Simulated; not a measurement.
# Er4RuIrIn2, r2SCAN: a self-consistent calculation at fixed positions

Program: an electronic-structure code (development build), plane waves with its own PAW datasets. The cell is a crystal's, with a point defect. It was generated, and needn't be a real material.

## Input

Lengths are in Å, energies in eV and positions fractional. Keys for the starting density, mixing and convergence are left out.

```yaml
crystal:
  lattice:
    - [6.943597, 0.009072, -0.002765]
    - [0.004536, 3.478789, -0.016653]
    - [3.468787, -0.031731, 7.607367]
  atoms:
    - { symbol: Er, position: [0.15538, 0.52864, 0.206038] }
    - { symbol: Er, position: [0.655948, 0.506547, 0.227483] }
    - { symbol: Er, position: [0.340331, 0.503656, 0.79331] }
    - { symbol: Er, position: [0.853966, 0.480039, 0.774583] }
    - { symbol: Ru, position: [0.006956, 0.002295, 0.977174] }
    - { symbol: Ir, position: [0.518857, 0.004997, 0.010976] }
    - { symbol: In, position: [0.222782, 0.998974, 0.496217] }
    - { symbol: In, position: [0.750173, 0.013188, 0.497766] }
kpoints:
  mp_grid: { grid: [3, 5, 3], shift: [0.5, 0.0, 0.5] }
magnetization:
  spin_polarized: false
scf:
  occupations: { method: fermi_dirac, width: 0.0143 }
hamiltonian:
  pseudopotentials: { kind: paw }
  xc: r2scan
basis:
  ecutwfc: 500
```

## Result

- Free energy: -77452.7509 eV per cell, -9681.5939 eV per atom (its zero depends on the PAW datasets)
- Energy extrapolated to zero smearing: -77452.7090 eV per cell
- Valence electrons: 147
- k-points at the start of the run: 23
- Spin: not polarised

Electrons near each atom are the smooth valence density's integral over a sphere (radii in Å: Er 1.40, Ru 1.40, Ir 1.40, In 1.40). The spheres may overlap, only waves up to 11 Å⁻¹ are summed, and the values aren't ionic charges.

| Atom | Electrons |
|---|---|
| Er 1 | 20.06 |
| Er 2 | 20.05 |
| Er 3 | 20.07 |
| Er 4 | 20.09 |
| Ru 5 | 15.11 |
| Ir 6 | 15.93 |
| In 7 | 11.51 |
| In 8 | 11.54 |

Long-wave Fourier components of the smooth valence density, as its integral over the cell times exp(-iG·r), in electrons:

| h k l | d, Å | Re | Im |
|---|---|---|---|
| 0 0 1 | 7.609 | 23.7 | 0.58 |
| 1 0 0 | 6.319 | 2.69 | 0.41 |
| 1 0 1 | 6.315 | -1.15 | 1.70 |
| 1 0 -1 | 4.097 | -2.81 | -7.10 |
| 1 0 2 | 4.094 | 0.11 | 0.21 |
| 0 0 2 | 3.804 | -18.7 | 2.63 |
| 0 1 0 | 3.479 | -23.5 | 0.69 |
| 2 0 1 | 3.472 | -24.1 | 1.56 |
| 0 1 -1 | 3.175 | -12.5 | 0.45 |
| 2 0 0 | 3.159 | -16.6 | -5.77 |
| 2 0 2 | 3.158 | 1.23 | -5.29 |
| 0 1 1 | 3.152 | -3.05 | 1.07 |
| 1 1 0 | 3.056 | 4.29 | 1.47 |
| 1 -1 1 | 3.049 | -5.49 | 3.96 |

This state isn't known to be the ground state.
